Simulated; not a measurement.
# W4, LDA: a self-consistent calculation at fixed positions

Program: an electronic-structure code (development build), plane waves with its own PAW datasets. The cell matches entry 1527082 of the Crystallography Open Database, at 0.990 times its volume per atom.

## Input

Lengths are in Å, energies in eV and positions fractional. Keys for the starting density, mixing and convergence are left out.

```yaml
crystal:
  lattice:
    - [7.25957497, 0.0, 0.0]
    - [0.0, 7.49076527, 0.0]
    - [0.0, 0.0, 3.82161565]
  atoms:
    - { symbol: W, position: [0.25, 0.032, 0.062] }
    - { symbol: W, position: [0.25, 0.532, 0.938] }
    - { symbol: W, position: [0.75, 0.968, 0.938] }
    - { symbol: W, position: [0.75, 0.468, 0.062] }
kpoints:
  mp_grid: { grid: [3, 3, 5], shift: [0.5, 0.5, 0.5] }
magnetization:
  spin_polarized: true
scf:
  occupations: { method: fermi_dirac }
  lower_state_search: standard
hamiltonian:
  pseudopotentials: { kind: paw }
  xc: lda
basis:
  ecutwfc: 420
```

## Result

- Free energy: -40488.4349 eV per cell, -10122.1087 eV per atom (its zero depends on the PAW datasets)
- Energy extrapolated to zero smearing: -40488.3034 eV per cell
- Valence electrons: 56
- k-points at the start of the run: 23 (the crystal's symmetry wasn't imposed)
- Spin: collinear
- Total spin moment of the cell: about 0.0 μB

Electrons near each atom are the smooth valence density's integral over a sphere (radii in Å: W 1.40). The spheres may overlap, only waves up to 11 Å⁻¹ are summed, and the values aren't ionic charges. The spin moments are the program's own, from other spheres that don't overlap.

| Atom | Electrons | Spin moment, μB |
|---|---|---|
| W 1 | 11.76 | 3.47 |
| W 2 | 11.76 | -3.47 |
| W 3 | 11.76 | -3.47 |
| W 4 | 11.76 | 3.47 |

Long-wave Fourier components of the smooth valence density, as its integral over the cell times exp(-iG·r), in electrons:

| h k l | d, Å | Re | Im |
|---|---|---|---|
| 0 0 1 | 3.822 | 33.6 | 0.00 |
| 0 2 0 | 3.745 | 32.7 | 0.00 |
| 2 0 0 | 3.630 | -34.6 | 0.00 |
| 0 1 1 | 3.404 | -2.45 | 0.00 |
| 0 1 -1 | 3.404 | 2.45 | 0.00 |
| 1 2 0 | 3.329 | -12.5 | 0.00 |
| 1 -2 0 | 3.329 | 12.5 | 0.00 |
| 1 1 1 | 3.082 | -11.1 | 0.00 |
| 1 1 -1 | 3.082 | 11.1 | 0.00 |
| 1 -1 1 | 3.082 | -11.1 | 0.00 |
| 1 -1 -1 | 3.082 | 11.1 | 0.00 |
| 0 2 1 | 2.675 | 21.7 | 0.00 |
| 0 2 -1 | 2.675 | 21.7 | 0.00 |
| 2 0 1 | 2.632 | -23.1 | 0.00 |

This state isn't known to be the ground state.
